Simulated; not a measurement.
# Br2In2P4, r2SCAN: a self-consistent calculation at fixed positions

Program: an electronic-structure code (development build), plane waves with its own PAW datasets. The cell is a known structure type with other elements put in, at an estimated volume. It was generated, and needn't be a real material.

## Input

Lengths are in Å, energies in eV and positions fractional. Keys for the starting density, mixing and convergence are left out.

```yaml
crystal:
  lattice:
    - [0.0, 6.125708, 0.0]
    - [6.125708, 0.0, 0.0]
    - [3.062854, 3.062854, -5.746187]
  atoms:
    - { symbol: Br, position: [0.5, 0.5, 0.0] }
    - { symbol: Br, position: [0.25, 0.75, 0.5] }
    - { symbol: In, position: [0.0, 0.0, 0.0] }
    - { symbol: In, position: [0.75, 0.25, 0.5] }
    - { symbol: P, position: [0.375, 0.4089, 0.75] }
    - { symbol: P, position: [0.5911, 0.125, 0.25] }
    - { symbol: P, position: [0.875, 0.8411, 0.75] }
    - { symbol: P, position: [0.1589, 0.625, 0.25] }
kpoints:
  mp_grid: { grid: [4, 4, 3], shift: [0.5, 0.5, 0.5] }
magnetization:
  spin_polarized: false
scf:
  occupations: { method: fermi_dirac, width: 0.0387 }
  lower_state_search: "off"
hamiltonian:
  pseudopotentials: { kind: paw }
  xc: r2scan
basis:
  ecutwfc: 500
```

## Result

- Free energy: -19839.4395 eV per cell, -2479.9299 eV per atom (its zero depends on the PAW datasets)
- Energy extrapolated to zero smearing: -19839.4252 eV per cell
- Valence electrons: 60
- k-points at the start of the run: 16
- Spin: not polarised

Electrons near each atom are the smooth valence density's integral over a sphere (radii in Å: Br 1.40, In 1.40, P 1.39). The spheres may overlap, only waves up to 11 Å⁻¹ are summed, and the values aren't ionic charges.

| Atom | Electrons |
|---|---|
| Br 1 | 6.17 |
| Br 2 | 6.17 |
| In 3 | 11.36 |
| In 4 | 11.36 |
| P 5 | 4.30 |
| P 6 | 4.30 |
| P 7 | 4.30 |
| P 8 | 4.30 |

Long-wave Fourier components of the smooth valence density, as its integral over the cell times exp(-iG·r), in electrons:

| h k l | d, Å | Re | Im |
|---|---|---|---|
| 0 1 0 | 5.406 | 4.38 | -4.38 |
| 0 1 1 | 5.406 | 4.38 | 4.38 |
| 1 0 0 | 5.406 | 4.38 | 4.38 |
| 1 0 1 | 5.406 | 4.38 | -4.38 |
| 1 1 0 | 3.459 | 23.7 | 8.92 |
| 1 1 2 | 3.459 | 23.7 | -8.92 |
| 1 -1 1 | 3.459 | 23.7 | 8.92 |
| 1 -1 -1 | 3.459 | 23.7 | -8.92 |
| 0 1 2 | 3.248 | 5.61 | -5.61 |
| 0 1 -1 | 3.248 | 5.61 | 5.61 |
| 1 0 2 | 3.248 | 5.61 | 5.61 |
| 1 0 -1 | 3.248 | 5.61 | -5.61 |
| 0 2 1 | 3.063 | 14.2 | 0.00 |
| 2 0 1 | 3.063 | 14.2 | 0.00 |

This state isn't known to be the ground state.
